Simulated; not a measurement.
# Ca3AuP, a composed functional: a self-consistent calculation at fixed positions

Program: an electronic-structure code (development build), plane waves with its own PAW datasets. The cell is a known structure type with other elements put in, then strained and with its atoms displaced. It was generated, and needn't be a real material.

## Input

Lengths are in Å, energies in eV and positions fractional. Keys for the starting density, mixing and convergence are left out.

```yaml
crystal:
  lattice:
    - [4.930127, 0.186953, 0.012983]
    - [0.186953, 4.980543, 0.133201]
    - [0.012983, 0.133201, 4.704056]
  atoms:
    - { symbol: Ca, position: [0.995721, 0.497031, 0.490331] }
    - { symbol: Ca, position: [0.500012, 0.989967, 0.506032] }
    - { symbol: Ca, position: [0.498666, 0.499393, 0.00157] }
    - { symbol: Au, position: [0.496212, 0.498258, 0.503954] }
    - { symbol: P, position: [0.009153, 0.008786, 0.991965] }
kpoints:
  mp_grid: { grid: [4, 4, 4], shift: [0.5, 0.0, 0.5] }
magnetization:
  spin_polarized: false
scf:
  occupations: { method: fermi_dirac }
  lower_state_search: "off"
hamiltonian:
  pseudopotentials: { kind: paw }
  xc: { exchange: r2scan, correlation: pbesol }
basis:
  ecutwfc: 500
```

## Result

- Free energy: -19412.8857 eV per cell, -3882.5771 eV per atom (its zero depends on the PAW datasets)
- Energy extrapolated to zero smearing: -19412.8335 eV per cell
- Valence electrons: 54
- k-points at the start of the run: 32
- Spin: not polarised

Electrons near each atom are the smooth valence density's integral over a sphere (radii in Å: Ca 1.40, Au 1.40, P 1.39). The spheres may overlap, only waves up to 11 Å⁻¹ are summed, and the values aren't ionic charges.

| Atom | Electrons |
|---|---|
| Ca 1 | 8.81 |
| Ca 2 | 8.78 |
| Ca 3 | 9.02 |
| Au 4 | 18.61 |
| P 5 | 4.23 |

Long-wave Fourier components of the smooth valence density, as its integral over the cell times exp(-iG·r), in electrons:

| h k l | d, Å | Re | Im |
|---|---|---|---|
| 0 1 0 | 4.964 | -19.9 | -0.07 |
| 1 0 0 | 4.920 | -19.9 | -0.45 |
| 0 0 1 | 4.699 | -19.6 | 0.32 |
| 1 1 0 | 3.634 | 9.82 | -0.46 |
| 0 1 1 | 3.510 | 9.47 | 0.19 |
| 1 0 1 | 3.402 | 9.25 | -0.79 |
| 1 0 -1 | 3.394 | 9.18 | 0.71 |
| 1 -1 0 | 3.370 | 9.26 | 0.53 |
| 0 1 -1 | 3.323 | 9.04 | -0.73 |
| 1 1 1 | 2.934 | 6.78 | 0.53 |
| 1 1 -1 | 2.818 | 6.42 | -0.32 |
| 1 -1 -1 | 2.786 | 6.33 | -0.82 |
| 1 -1 1 | 2.693 | 6.01 | -0.01 |
| 0 2 0 | 2.482 | 24.5 | 0.89 |

This state isn't known to be the ground state.
